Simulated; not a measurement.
# Sr3As3Na3, PBEsol: a self-consistent calculation at fixed positions

Program: an electronic-structure code (development build), plane waves with its own PAW datasets. The cell matches entry 8104016 of the Crystallography Open Database, at 1.016 times its volume per atom.

## Input

Lengths are in Å, energies in eV and positions fractional. Keys for the starting density, mixing and convergence are left out.

```yaml
crystal:
  lattice:
    - [3.935828, 6.817052, 0.0]
    - [-3.935828, 6.817052, 0.0]
    - [0.0, 0.0, 4.609982]
  atoms:
    - { symbol: Sr, position: [0.58365, 0.41635, 0.5] }
    - { symbol: Sr, position: [0.41635, 0.0, 0.5] }
    - { symbol: Sr, position: [0.0, 0.58365, 0.5] }
    - { symbol: As, position: [0.0, 0.0, 0.5] }
    - { symbol: As, position: [0.33333, 0.33334, 0.0] }
    - { symbol: As, position: [0.66667, 0.66666, 0.0] }
    - { symbol: Na, position: [0.24098, 0.75902, 0.0] }
    - { symbol: Na, position: [0.75902, 0.0, 0.0] }
    - { symbol: Na, position: [0.0, 0.24098, 0.0] }
kpoints:
  mp_grid: { grid: [3, 3, 4], shift: [0.0, 0.0, 0.0] }
magnetization:
  spin_polarized: false
scf:
  occupations: { method: fermi_dirac }
  lower_state_search: "off"
hamiltonian:
  pseudopotentials: { kind: paw }
  xc: pbesol
basis:
  ecutwfc: 420
```

## Result

- Free energy: -29351.1418 eV per cell, -3261.2380 eV per atom (its zero depends on the PAW datasets)
- Energy extrapolated to zero smearing: -29351.1404 eV per cell
- Valence electrons: 102
- k-points at the start of the run: 9
- Spin: not polarised

Electrons near each atom are the smooth valence density's integral over a sphere (radii in Å: Sr 1.40, As 1.40, Na 1.40). The spheres may overlap, only waves up to 11 Å⁻¹ are summed, and the values aren't ionic charges.

| Atom | Electrons |
|---|---|
| Sr 1 | 8.01 |
| Sr 2 | 8.01 |
| Sr 3 | 8.01 |
| As 4 | 14.01 |
| As 5 | 14.01 |
| As 6 | 14.01 |
| Na 7 | 8.35 |
| Na 8 | 8.35 |
| Na 9 | 8.35 |

Long-wave Fourier components of the smooth valence density, as its integral over the cell times exp(-iG·r), in electrons:

| h k l | d, Å | Re | Im |
|---|---|---|---|
| 0 1 0 | 6.817 | 3.20 | 0.00 |
| 1 0 0 | 6.817 | 3.20 | 0.00 |
| 1 1 0 | 6.817 | 3.20 | 0.00 |
| 0 0 1 | 4.610 | 15.4 | 0.00 |
| 1 2 0 | 3.936 | 21.8 | 2.48 |
| 2 1 0 | 3.936 | 21.8 | -2.48 |
| 1 -1 0 | 3.936 | 21.8 | 2.48 |
| 0 1 1 | 3.819 | -11.0 | 0.00 |
| 0 1 -1 | 3.819 | -11.0 | 0.00 |
| 1 0 1 | 3.819 | -11.0 | 0.00 |
| 1 0 -1 | 3.819 | -11.0 | 0.00 |
| 1 1 1 | 3.819 | -11.0 | 0.00 |
| 1 1 -1 | 3.819 | -11.0 | 0.00 |
| 0 2 0 | 3.409 | 3.68 | 0.00 |

This state isn't known to be the ground state.
